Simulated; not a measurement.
# Sn2Li2Pd4, PBE0: a self-consistent calculation at fixed positions

Program: an electronic-structure code (development build), plane waves with its own PAW datasets. The cell is strained, with displaced atoms. It was generated, and needn't be a real material.

## Input

Lengths are in Å, energies in eV and positions fractional. Keys for the starting density, mixing and convergence are left out.

```yaml
crystal:
  lattice:
    - [-3.105223, 0.01492, 3.122273]
    - [3.136213, -0.008994, 3.153263]
    - [-0.023914, 6.3817, 0.005925]
  atoms:
    - { symbol: Sn, position: [0.964034, 0.928106, 0.012236] }
    - { symbol: Sn, position: [0.519632, 0.563816, 0.509412] }
    - { symbol: Li, position: [0.966194, 0.00955, 0.484472] }
    - { symbol: Li, position: [0.549627, 0.503357, 0.979177] }
    - { symbol: Pd, position: [0.957976, 0.45812, 0.22723] }
    - { symbol: Pd, position: [0.498588, 0.968521, 0.740723] }
    - { symbol: Pd, position: [0.00454, 0.538664, 0.74133] }
    - { symbol: Pd, position: [0.495392, 0.989638, 0.20764] }
kpoints:
  mp_grid: { grid: [3, 2, 2], shift: [0, 0, 0] }
magnetization:
  spin_polarized: false
scf:
  occupations: { method: gaussian, width: 0.0738 }
hamiltonian:
  pseudopotentials: { kind: paw }
  xc: pbe0
basis:
  ecutwfc: 420
```

## Result

The hybrid ran on the mesh above. Its free energy and density were then corrected to a 4×4×3 mesh, by adding the change that a PBE run showed between the two meshes.

- Free energy: -40367.9213 eV per cell, -5045.9902 eV per atom (its zero depends on the PAW datasets)
- Valence electrons: 106
- k-points at the start of the run: 8
- Spin: not polarised

Electrons near each atom are the smooth valence density's integral over a sphere (radii in Å: Sn 1.40, Li 1.40, Pd 1.40). The spheres may overlap, only waves up to 11 Å⁻¹ are summed, and the values aren't ionic charges.

| Atom | Electrons |
|---|---|
| Sn 1 | 12.64 |
| Sn 2 | 12.50 |
| Li 3 | 2.96 |
| Li 4 | 3.21 |
| Pd 5 | 17.45 |
| Pd 6 | 17.53 |
| Pd 7 | 17.50 |
| Pd 8 | 17.49 |

Long-wave Fourier components of the smooth valence density, as its integral over the cell times exp(-iG·r), in electrons:

| h k l | d, Å | Re | Im |
|---|---|---|---|
| 0 0 1 | 6.382 | 4.76 | 0.56 |
| 0 1 0 | 4.447 | 0.38 | 12.3 |
| 1 0 0 | 4.403 | -0.66 | 7.76 |
| 0 1 -1 | 3.656 | 23.0 | 1.61 |
| 0 1 1 | 3.642 | 6.14 | -1.60 |
| 1 0 1 | 3.636 | 16.5 | -0.02 |
| 1 0 -1 | 3.613 | 9.15 | 3.16 |
| 0 0 2 | 3.191 | -25.9 | -14.0 |
| 1 1 0 | 3.138 | -28.4 | -5.77 |
| 1 -1 0 | 3.120 | -27.8 | 0.52 |
| 1 1 1 | 2.818 | -10.3 | 5.28 |
| 1 1 -1 | 2.814 | 2.73 | 8.04 |
| 1 -1 1 | 2.812 | -2.67 | -4.79 |
| 1 -1 -1 | 2.795 | -3.67 | -4.58 |

This state isn't known to be the ground state.
